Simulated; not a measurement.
# B2O6V2, RPBE: a self-consistent calculation at fixed positions

Program: an electronic-structure code (development build), plane waves with its own PAW datasets. The cell matches entry 2310095 of the Crystallography Open Database, at 1.040 times its volume per atom.

## Input

Lengths are in Å, energies in eV and positions fractional. Keys for the starting density, mixing and convergence are left out.

```yaml
crystal:
  lattice:
    - [2.316688, 4.012617, 0.0]
    - [-2.316688, 4.012617, 0.0]
    - [0.0, -2.675078, 4.836351]
  atoms:
    - { symbol: B, position: [0.25, 0.25, 0.75] }
    - { symbol: B, position: [0.75, 0.75, 0.25] }
    - { symbol: O, position: [0.95, 0.25, 0.75] }
    - { symbol: O, position: [0.55, 0.95, 0.75] }
    - { symbol: O, position: [0.25, 0.55, 0.75] }
    - { symbol: O, position: [0.05, 0.75, 0.25] }
    - { symbol: O, position: [0.45, 0.05, 0.25] }
    - { symbol: O, position: [0.75, 0.45, 0.25] }
    - { symbol: V, position: [0.0, 0.0, 0.0] }
    - { symbol: V, position: [0.5, 0.5, 0.5] }
kpoints:
  mp_grid: { grid: [5, 5, 4], shift: [0.5, 0.5, 0.0] }
magnetization:
  spin_polarized: true
  magnetic_field: -287.4
scf:
  occupations: { method: fermi_dirac }
hamiltonian:
  pseudopotentials: { kind: paw }
  xc: rpbe
basis:
  ecutwfc: 420
```

## Result

- Free energy: -9570.8925 eV per cell, -957.0893 eV per atom (its zero depends on the PAW datasets)
- Energy extrapolated to zero smearing: -9570.8246 eV per cell
- Valence electrons: 68
- k-points at the start of the run: 33
- Spin: collinear
- Total spin moment of the cell: about -4.0 μB

Electrons near each atom are the smooth valence density's integral over a sphere (radii in Å: B 1.15, O 0.95, V 1.40). The spheres may overlap, only waves up to 11 Å⁻¹ are summed, and the values aren't ionic charges. The spin moments are the program's own, from other spheres that don't overlap.

| Atom | Electrons | Spin moment, μB |
|---|---|---|
| B 1 | 5.15 | -0.01 |
| B 2 | 5.15 | -0.01 |
| O 3 | 5.91 | 0.03 |
| O 4 | 5.91 | 0.03 |
| O 5 | 5.91 | 0.03 |
| O 6 | 5.91 | 0.03 |
| O 7 | 5.91 | 0.03 |
| O 8 | 5.91 | 0.03 |
| V 9 | 12.63 | -1.59 |
| V 10 | 12.63 | -1.59 |

Long-wave Fourier components of the smooth valence density, as its integral over the cell times exp(-iG·r), in electrons:

| h k l | d, Å | Re | Im |
|---|---|---|---|
| 0 1 -1 | 3.511 | 11.6 | 0.00 |
| 1 0 -1 | 3.511 | 11.6 | 0.00 |
| 1 1 0 | 3.511 | 11.6 | 0.00 |
| 0 1 1 | 2.691 | 20.4 | 0.00 |
| 1 0 1 | 2.691 | 20.4 | 0.00 |
| 1 1 -2 | 2.691 | 20.4 | 0.00 |
| 0 0 2 | 2.418 | -10.5 | 0.00 |
| 1 -1 0 | 2.317 | 4.30 | 0.00 |
| 1 2 -1 | 2.317 | 4.30 | 0.00 |
| 2 1 -1 | 2.317 | 4.30 | 0.00 |
| 1 -1 1 | 2.089 | -16.1 | 0.00 |
| 1 -1 -1 | 2.089 | 16.1 | 0.00 |
| 1 2 0 | 2.089 | -16.1 | 0.00 |
| 1 2 -2 | 2.089 | 16.1 | 0.00 |

This state isn't known to be the ground state.
